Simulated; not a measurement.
# ReS2, r2SCAN: a self-consistent calculation at fixed positions

Program: an electronic-structure code (development build), plane waves with its own PAW datasets. The system is an isolated atom, molecule or cluster in a periodic box.

## Input

Lengths are in Å, energies in eV and positions fractional. Keys for the starting density, mixing and convergence are left out.

```yaml
crystal:
  lattice:
    - [12.216174, 0.0, 0.0]
    - [0.0, 12.216174, 0.0]
    - [0.0, 0.0, 12.216174]
  atoms:
    - { symbol: Re, position: [0.5, 0.5, 0.5] }
    - { symbol: S, position: [0.641113405, 0.5, 0.597894676] }
    - { symbol: S, position: [0.358886595, 0.5, 0.597894676] }
kpoints:
  mp_grid: { grid: [1, 1, 1], shift: [0.0, 0.0, 0.0] }
magnetization:
  spin_polarized: false
scf:
  occupations: { method: fermi_dirac }
  lower_state_search: "off"
hamiltonian:
  pseudopotentials: { kind: paw }
  xc: r2scan
basis:
  ecutwfc: 500
```

## Result

- Free energy: -12687.8161 eV per cell, -4229.2720 eV per atom (its zero depends on the PAW datasets)
- Energy extrapolated to zero smearing: -12687.7264 eV per cell
- Valence electrons: 27
- k-points at the start of the run: 1
- Spin: not polarised

Electrons near each atom are the smooth valence density's integral over a sphere (radii in Å: Re 1.40, S 1.32). The spheres may overlap, only waves up to 11 Å⁻¹ are summed, and the values aren't ionic charges.

| Atom | Electrons |
|---|---|
| Re 1 | 13.72 |
| S 2 | 5.37 |
| S 3 | 5.37 |

Long-wave Fourier components of the smooth valence density, as its integral over the cell times exp(-iG·r), in electrons:

| h k l | d, Å | Re | Im |
|---|---|---|---|
| 0 0 1 | 12.216 | -23.7 | 6.74 |
| 0 1 0 | 12.216 | -25.7 | 0.00 |
| 1 0 0 | 12.216 | -21.6 | 0.00 |
| 0 1 1 | 8.638 | 22.6 | -6.40 |
| 0 1 -1 | 8.638 | 22.6 | 6.40 |
| 1 0 1 | 8.638 | 19.4 | -4.12 |
| 1 0 -1 | 8.638 | 19.4 | 4.12 |
| 1 1 0 | 8.638 | 20.5 | 0.00 |
| 1 -1 0 | 8.638 | 20.5 | 0.00 |
| 1 1 1 | 7.053 | -18.5 | 3.92 |
| 1 1 -1 | 7.053 | -18.5 | -3.92 |
| 1 -1 1 | 7.053 | -18.5 | 3.92 |
| 1 -1 -1 | 7.053 | -18.5 | -3.92 |
| 0 0 2 | 6.108 | 16.1 | -9.44 |

This state isn't known to be the ground state.
